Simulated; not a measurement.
# K2Li2S2O8, PBE: a self-consistent calculation at fixed positions

Program: an electronic-structure code (development build), plane waves with its own PAW datasets. The cell is strained, with displaced atoms. It was generated, and needn't be a real material.

## Input

Lengths are in Å, energies in eV and positions fractional. Keys for the starting density, mixing and convergence are left out.

```yaml
crystal:
  lattice:
    - [2.720073, 4.362248, 0.196664]
    - [-2.691962, 4.346018, -0.026767]
    - [0.371398, 0.16305, 8.517528]
  atoms:
    - { symbol: K, position: [0.001452, 0.002453, 0.998974] }
    - { symbol: K, position: [0.002845, 0.000601, 0.497107] }
    - { symbol: Li, position: [0.336985, 0.330382, 0.310497] }
    - { symbol: Li, position: [0.675549, 0.667477, 0.812556] }
    - { symbol: S, position: [0.329062, 0.332245, 0.707596] }
    - { symbol: S, position: [0.664076, 0.65883, 0.209983] }
    - { symbol: O, position: [0.320353, 0.343251, 0.540583] }
    - { symbol: O, position: [0.665586, 0.666246, 0.043046] }
    - { symbol: O, position: [0.356392, 0.072294, 0.763652] }
    - { symbol: O, position: [0.934217, 0.42186, 0.261472] }
    - { symbol: O, position: [0.574689, 0.362027, 0.76246] }
    - { symbol: O, position: [0.638535, 0.940921, 0.262363] }
    - { symbol: O, position: [0.052281, 0.584243, 0.761055] }
    - { symbol: O, position: [0.413547, 0.650185, 0.262052] }
kpoints:
  mp_grid: { grid: [4, 4, 2], shift: [0.5, 0.0, 0.0] }
magnetization:
  spin_polarized: false
scf:
  occupations: { method: fermi_dirac }
  lower_state_search: "off"
hamiltonian:
  pseudopotentials: { kind: paw }
  xc: pbe
basis:
  ecutwfc: 420
```

## Result

- Free energy: -9833.1086 eV per cell, -702.3649 eV per atom (its zero depends on the PAW datasets)
- Energy extrapolated to zero smearing: -9833.1086 eV per cell
- Valence electrons: 84
- k-points at the start of the run: 16
- Spin: not polarised

Electrons near each atom are the smooth valence density's integral over a sphere (radii in Å: K 1.40, Li 1.40, S 1.32, O 0.95). The spheres may overlap, only waves up to 11 Å⁻¹ are summed, and the values aren't ionic charges.

| Atom | Electrons |
|---|---|
| K 1 | 7.82 |
| K 2 | 7.81 |
| Li 3 | 3.64 |
| Li 4 | 3.77 |
| S 5 | 11.30 |
| S 6 | 11.35 |
| O 7 | 6.05 |
| O 8 | 6.06 |
| O 9 | 6.14 |
| O 10 | 5.95 |
| O 11 | 6.02 |
| O 12 | 6.03 |
| O 13 | 6.01 |
| O 14 | 6.19 |

Long-wave Fourier components of the smooth valence density, as the integral over the cell of the density times exp(-iG·r), in electrons:

| h k l | d, Å | Re | Im |
|---|---|---|---|
| 0 0 1 | 8.490 | -0.01 | -0.21 |
| 1 0 0 | 4.595 | -3.77 | -0.37 |
| 0 1 0 | 4.579 | -4.67 | -0.04 |
| 1 1 0 | 4.352 | -4.59 | -0.36 |
| 0 0 2 | 4.245 | -18.6 | -0.50 |
| 1 0 1 | 4.206 | 11.3 | 12.1 |
| 0 1 -1 | 4.120 | -11.6 | 11.3 |
| 0 1 1 | 3.946 | 11.7 | 10.3 |
| 1 1 1 | 3.934 | -11.6 | -11.7 |
| 1 0 -1 | 3.893 | -11.4 | 10.7 |
| 1 1 -1 | 3.814 | 11.6 | -10.2 |
| 1 0 2 | 3.272 | 15.8 | 1.05 |
| 0 1 -2 | 3.196 | 15.1 | -2.06 |
| 1 1 2 | 3.099 | 15.1 | 1.21 |

This state isn't known to be the ground state.
